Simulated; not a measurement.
# SiSe, PBE: a self-consistent calculation at fixed positions

Program: an electronic-structure code (development build), plane waves with its own PAW datasets. The system is an isolated atom, molecule or cluster in a periodic box.

## Input

Lengths are in Å, energies in eV and positions fractional. Keys for the starting density, mixing and convergence are left out.

```yaml
crystal:
  lattice:
    - [10.189453, 0.0, 0.0]
    - [0.0, 8.863289, 0.0]
    - [0.0, 0.0, 8.08609]
  atoms:
    - { symbol: Si, position: [0.260186, 0.462085, 0.278054] }
    - { symbol: Se, position: [0.155564, 0.459173, 0.579231] }
kpoints:
  mp_grid: { grid: [1, 1, 1], shift: [0.0, 0.0, 0.0] }
magnetization:
  spin_polarized: false
scf:
  occupations: { method: fermi_dirac }
  lower_state_search: "off"
hamiltonian:
  pseudopotentials: { kind: paw }
  xc: pbe
basis:
  ecutwfc: 420
```

## Result

- Free energy: -6101.6724 eV per cell, -3050.8362 eV per atom (its zero depends on the PAW datasets)
- Energy extrapolated to zero smearing: -6101.6714 eV per cell
- Valence electrons: 20
- k-points at the start of the run: 1
- Spin: not polarised

Electrons near each atom are the smooth valence density's integral over a sphere (radii in Å: Si 1.40, Se 1.40). The spheres may overlap, only waves up to 11 Å⁻¹ are summed, and the values aren't ionic charges.

| Atom | Electrons |
|---|---|
| Si 1 | 2.53 |
| Se 2 | 14.64 |

Long-wave Fourier components of the smooth valence density, as its integral over the cell times exp(-iG·r), in electrons:

| h k l | d, Å | Re | Im |
|---|---|---|---|
| 1 0 0 | 10.190 | 8.48 | -16.2 |
| 0 1 0 | 8.863 | -17.9 | -4.65 |
| 0 0 1 | 8.086 | -14.0 | 4.21 |
| 1 1 0 | 6.687 | -11.5 | 12.5 |
| 1 -1 0 | 6.687 | -4.00 | 16.6 |
| 1 0 1 | 6.334 | -4.09 | 15.1 |
| 1 0 -1 | 6.334 | -10.3 | 7.21 |
| 0 1 1 | 5.974 | 13.9 | -0.76 |
| 0 1 -1 | 5.974 | 11.6 | 7.42 |
| 1 1 1 | 5.153 | 7.16 | -13.0 |
| 1 1 -1 | 5.153 | 11.4 | -3.99 |
| 1 -1 1 | 5.153 | -0.09 | -14.7 |
| 1 -1 -1 | 5.153 | 7.92 | -9.13 |
| 2 0 0 | 5.095 | -7.54 | -12.5 |

This state isn't known to be the ground state.
